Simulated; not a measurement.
# Cs3AlF6, PBE: a self-consistent calculation at fixed positions

Program: an electronic-structure code (development build), plane waves with its own PAW datasets. The cell matches entry 7713195 of the Crystallography Open Database, at 0.976 times its volume per atom.

## Input

Lengths are in Å, energies in eV and positions fractional. Keys for the starting density, mixing and convergence are left out.

```yaml
crystal:
  lattice:
    - [0.0, 4.624167, 4.624167]
    - [4.624167, 0.0, 4.624167]
    - [4.624167, 4.624167, 0.0]
  atoms:
    - { symbol: Cs, position: [0.75, 0.75, 0.75] }
    - { symbol: Cs, position: [0.25, 0.25, 0.25] }
    - { symbol: Cs, position: [0.0, 0.0, 0.0] }
    - { symbol: Al, position: [0.5, 0.5, 0.5] }
    - { symbol: F, position: [0.3067, 0.6933, 0.6933] }
    - { symbol: F, position: [0.6933, 0.3067, 0.6933] }
    - { symbol: F, position: [0.6933, 0.3067, 0.3067] }
    - { symbol: F, position: [0.3067, 0.6933, 0.3067] }
    - { symbol: F, position: [0.6933, 0.6933, 0.3067] }
    - { symbol: F, position: [0.3067, 0.3067, 0.6933] }
kpoints:
  mp_grid: { grid: [4, 4, 4], shift: [0.0, 0.0, 0.0] }
magnetization:
  spin_polarized: false
scf:
  occupations: { method: fermi_dirac, width: 0.0175 }
  lower_state_search: "off"
hamiltonian:
  pseudopotentials: { kind: paw }
  xc: pbe
basis:
  ecutwfc: 420
```

## Result

- Free energy: -22414.3855 eV per cell, -2241.4386 eV per atom (its zero depends on the PAW datasets)
- Energy extrapolated to zero smearing: -22414.3855 eV per cell
- Valence electrons: 72
- k-points at the start of the run: 8
- Spin: not polarised

Electrons near each atom are the smooth valence density's integral over a sphere (radii in Å: Cs 1.40, Al 1.40, F 0.96). The spheres may overlap, only waves up to 11 Å⁻¹ are summed, and the values aren't ionic charges.

| Atom | Electrons |
|---|---|
| Cs 1 | 6.69 |
| Cs 2 | 6.69 |
| Cs 3 | 6.74 |
| Al 4 | 5.11 |
| F 5 | 6.76 |
| F 6 | 6.76 |
| F 7 | 6.76 |
| F 8 | 6.76 |
| F 9 | 6.76 |
| F 10 | 6.76 |

Long-wave Fourier components of the smooth valence density, as its integral over the cell times exp(-iG·r), in electrons:

| h k l | d, Å | Re | Im |
|---|---|---|---|
| 0 0 1 | 5.340 | -9.33 | 0.00 |
| 0 1 0 | 5.340 | -9.33 | 0.00 |
| 1 0 0 | 5.340 | -9.33 | 0.00 |
| 1 1 1 | 5.340 | -9.33 | 0.00 |
| 0 1 1 | 4.624 | 12.0 | 0.00 |
| 1 0 1 | 4.624 | 12.0 | 0.00 |
| 1 1 0 | 4.624 | 12.0 | 0.00 |
| 0 1 -1 | 3.270 | 5.16 | 0.00 |
| 1 0 -1 | 3.270 | 5.16 | 0.00 |
| 1 1 2 | 3.270 | 5.16 | 0.00 |
| 1 2 1 | 3.270 | 5.16 | 0.00 |
| 1 -1 0 | 3.270 | 5.16 | 0.00 |
| 2 1 1 | 3.270 | 5.16 | 0.00 |
| 0 1 2 | 2.788 | 4.21 | 0.00 |

This state isn't known to be the ground state.
